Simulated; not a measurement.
# Hg2La2Cs2Se6, PBE: a self-consistent calculation at fixed positions

Program: an electronic-structure code (development build), plane waves with its own PAW datasets. The cell is disordered. It was generated, and needn't be a real material.

## Input

Lengths are in Å, energies in eV and positions fractional. Keys for the starting density, mixing and convergence are left out.

```yaml
crystal:
  lattice:
    - [7.699191, -1.944038, 1.03256]
    - [-0.80964, 7.196206, 0.913092]
    - [0.027048, -0.645767, 7.437599]
  atoms:
    - { symbol: Hg, position: [0.37237, 0.446535, 0.86559] }
    - { symbol: Hg, position: [0.323619, 0.308594, 0.495662] }
    - { symbol: La, position: [0.756641, 0.779068, 0.680586] }
    - { symbol: La, position: [0.83095, 0.306766, 0.683479] }
    - { symbol: Cs, position: [0.637681, 0.99348, 0.23907] }
    - { symbol: Cs, position: [0.071062, 0.692568, 0.018221] }
    - { symbol: Se, position: [0.045193, 0.152116, 0.94835] }
    - { symbol: Se, position: [0.166949, 0.913816, 0.459045] }
    - { symbol: Se, position: [0.326321, 0.674546, 0.584873] }
    - { symbol: Se, position: [0.059031, 0.297035, 0.29286] }
    - { symbol: Se, position: [0.302686, 0.15003, 0.136758] }
    - { symbol: Se, position: [0.399462, 0.093849, 0.766222] }
kpoints:
  mp_grid: { grid: [3, 3, 3], shift: [0.0, 0.0, 0.5] }
magnetization:
  spin_polarized: false
scf:
  occupations: { method: gaussian, width: 0.1258 }
  lower_state_search: "off"
hamiltonian:
  pseudopotentials: { kind: paw }
  xc: pbe
basis:
  ecutwfc: 420
```

## Result

- Free energy: -84285.2966 eV per cell, -7023.7747 eV per atom (its zero depends on the PAW datasets)
- Energy extrapolated to zero smearing: -84285.2691 eV per cell
- Valence electrons: 176
- k-points at the start of the run: 14
- Spin: not polarised

Electrons near each atom are the smooth valence density's integral over a sphere (radii in Å: Hg 1.40, La 1.40, Cs 1.40, Se 1.40). The spheres may overlap, only waves up to 11 Å⁻¹ are summed, and the values aren't ionic charges.

| Atom | Electrons |
|---|---|
| Hg 1 | 18.65 |
| Hg 2 | 18.57 |
| La 3 | 8.15 |
| La 4 | 8.15 |
| Cs 5 | 6.71 |
| Cs 6 | 6.70 |
| Se 7 | 15.00 |
| Se 8 | 14.91 |
| Se 9 | 14.89 |
| Se 10 | 14.96 |
| Se 11 | 14.93 |
| Se 12 | 14.92 |

Long-wave Fourier components of the smooth valence density, as its integral over the cell times exp(-iG·r), in electrons:

| h k l | d, Å | Re | Im |
|---|---|---|---|
| 1 0 0 | 7.442 | -2.39 | -69.2 |
| 0 0 1 | 7.344 | -11.7 | 19.2 |
| 0 1 0 | 6.859 | 10.6 | -41.2 |
| 1 -1 0 | 6.203 | 31.5 | 4.83 |
| 1 0 1 | 5.758 | 5.09 | -13.7 |
| 0 1 1 | 5.271 | -6.75 | -28.7 |
| 1 -1 1 | 4.885 | 12.7 | 3.94 |
| 1 0 -1 | 4.821 | 8.59 | 32.1 |
| 0 1 -1 | 4.789 | 13.3 | -3.17 |
| 1 -1 -1 | 4.605 | 8.34 | -0.72 |
| 1 1 0 | 4.359 | -13.5 | -2.14 |
| 1 1 1 | 4.051 | -21.8 | 14.6 |
| 2 -1 0 | 3.868 | -18.6 | -11.0 |
| 2 0 0 | 3.721 | -14.5 | 27.5 |

This state isn't known to be the ground state.
